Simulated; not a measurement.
# In4Ru2, a composed functional: a self-consistent calculation at fixed positions

Program: an electronic-structure code (development build), plane waves with its own PAW datasets. The cell is a known structure type with other elements put in, at an estimated volume. It was generated, and needn't be a real material.

## Input

Lengths are in Å, energies in eV and positions fractional. Keys for the starting density, mixing and convergence are left out.

```yaml
crystal:
  lattice:
    - [-3.21451213, 3.21451213, 2.73766297]
    - [3.21451213, -3.21451213, 2.73766297]
    - [3.21451213, 3.21451213, -2.73766297]
  atoms:
    - { symbol: In, position: [0.658, 0.158, 0.816], spin: 0.0 }
    - { symbol: In, position: [0.158, 0.342, 0.5], spin: 0.0 }
    - { symbol: In, position: [0.342, 0.842, 0.184], spin: 0.0 }
    - { symbol: In, position: [0.842, 0.658, 0.5], spin: 0.0 }
    - { symbol: Ru, position: [0.25, 0.25, 0.0], spin: 2.0 }
    - { symbol: Ru, position: [0.75, 0.75, 0.0], spin: -2.0 }
kpoints:
  mp_grid: { grid: [4, 4, 4], shift: [0, 0, 0] }
magnetization:
  spin_polarized: true
scf:
  occupations: { method: fermi_dirac }
hamiltonian:
  pseudopotentials: { kind: paw }
  xc: { preset: r2scan0, exx: 0.108 }
basis:
  ecutwfc: 500
```

## Result

- Free energy: -34227.1282 eV per cell, -5704.5214 eV per atom (its zero depends on the PAW datasets)
- Energy extrapolated to zero smearing: -34227.1003 eV per cell
- Valence electrons: 84
- k-points at the start of the run: 13
- Spin: collinear
- Total spin moment of the cell: about -2.4 μB

Electrons near each atom are the smooth valence density's integral over a sphere (radii in Å: In 1.40, Ru 1.40). The spheres may overlap, only waves up to 11 Å⁻¹ are summed, and the values aren't ionic charges. The spin moments are the program's own, from other spheres that don't overlap.

| Atom | Electrons | Spin moment, μB |
|---|---|---|
| In 1 | 11.59 | 0.00 |
| In 2 | 11.59 | 0.00 |
| In 3 | 11.59 | 0.00 |
| In 4 | 11.59 | 0.00 |
| Ru 5 | 15.24 | -1.16 |
| Ru 6 | 15.24 | -1.16 |

Long-wave Fourier components of the smooth valence density, as the integral over the cell of the density times exp(-iG·r), in electrons:

| h k l | d, Å | Re | Im |
|---|---|---|---|
| 0 0 1 | 4.546 | 13.6 | 0.00 |
| 1 -1 0 | 4.546 | 13.6 | 0.00 |
| 1 -1 1 | 3.215 | 7.65 | 0.00 |
| 1 -1 -1 | 3.215 | 7.65 | 0.00 |
| 1 1 -1 | 2.738 | 10.1 | 0.00 |
| 0 1 1 | 2.546 | 19.7 | 0.00 |
| 0 1 -2 | 2.546 | -19.7 | 0.00 |
| 1 0 1 | 2.546 | -19.7 | 0.00 |
| 1 0 -2 | 2.546 | 19.7 | 0.00 |
| 1 -2 0 | 2.546 | -19.7 | 0.00 |
| 1 -2 1 | 2.546 | 19.7 | 0.00 |
| 2 -1 0 | 2.546 | 19.7 | 0.00 |
| 2 -1 -1 | 2.546 | -19.7 | 0.00 |
| 0 2 -1 | 2.345 | -21.6 | 0.00 |

This state isn't known to be the ground state.
